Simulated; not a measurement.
# WN2, PBE0: a self-consistent calculation at fixed positions

Program: an electronic-structure code (development build), plane waves with its own PAW datasets. The cell matches entry 1542030 of the Crystallography Open Database, at 1.026 times its volume per atom.

## Input

Lengths are in Å, energies in eV and positions fractional. Keys for the starting density, mixing and convergence are left out.

```yaml
crystal:
  lattice:
    - [1.457423, 2.524328, 0.0]
    - [-1.457423, 2.524328, 0.0]
    - [0.0, -1.682885, 5.51367]
  atoms:
    - { symbol: W, position: [0.0, 0.0, 0.0] }
    - { symbol: "N", position: [0.177, 0.177, 0.531] }
    - { symbol: "N", position: [0.823, 0.823, 0.469] }
kpoints:
  mp_grid: { grid: [5, 5, 2], shift: [0, 0, 0] }
magnetization:
  spin_polarized: false
scf:
  occupations: { method: fermi_dirac, width: 0.0604 }
hamiltonian:
  pseudopotentials: { kind: paw }
  xc: pbe0
basis:
  ecutwfc: 420
```

## Result

The hybrid ran on the mesh above. Its free energy and density were then corrected to a 7×7×3 mesh, by adding the change that a PBE run showed between the two meshes.

- Free energy: -11140.6188 eV per cell, -3713.5396 eV per atom (its zero depends on the PAW datasets)
- Valence electrons: 24
- k-points at the start of the run: 18
- Spin: not polarised

Electrons near each atom are the smooth valence density's integral over a sphere (radii in Å: W 1.40, N 1.02). The spheres may overlap, only waves up to 11 Å⁻¹ are summed, and the values aren't ionic charges.

| Atom | Electrons |
|---|---|
| W 1 | 11.97 |
| N 2 | 4.59 |
| N 3 | 4.59 |

Long-wave Fourier components of the smooth valence density, as its integral over the cell times exp(-iG·r), in electrons:

| h k l | d, Å | Re | Im |
|---|---|---|---|
| 0 0 1 | 5.514 | 2.82 | 0.00 |
| 0 0 2 | 2.757 | 12.1 | 0.00 |
| 0 1 0 | 2.495 | 7.77 | 0.00 |
| 1 0 0 | 2.495 | 7.77 | 0.00 |
| 1 1 -1 | 2.495 | 7.75 | 0.00 |
| 1 1 0 | 2.414 | 1.99 | 0.00 |
| 0 1 -1 | 2.414 | 1.99 | 0.00 |
| 1 0 -1 | 2.414 | 1.99 | 0.00 |
| 0 1 1 | 2.155 | 3.31 | 0.00 |
| 1 0 1 | 2.155 | 3.31 | 0.00 |
| 1 1 -2 | 2.155 | 3.31 | 0.00 |
| 0 1 -2 | 2.007 | 6.96 | 0.00 |
| 1 0 -2 | 2.007 | 6.96 | 0.00 |
| 1 1 1 | 2.007 | 6.97 | 0.00 |

This state isn't known to be the ground state.
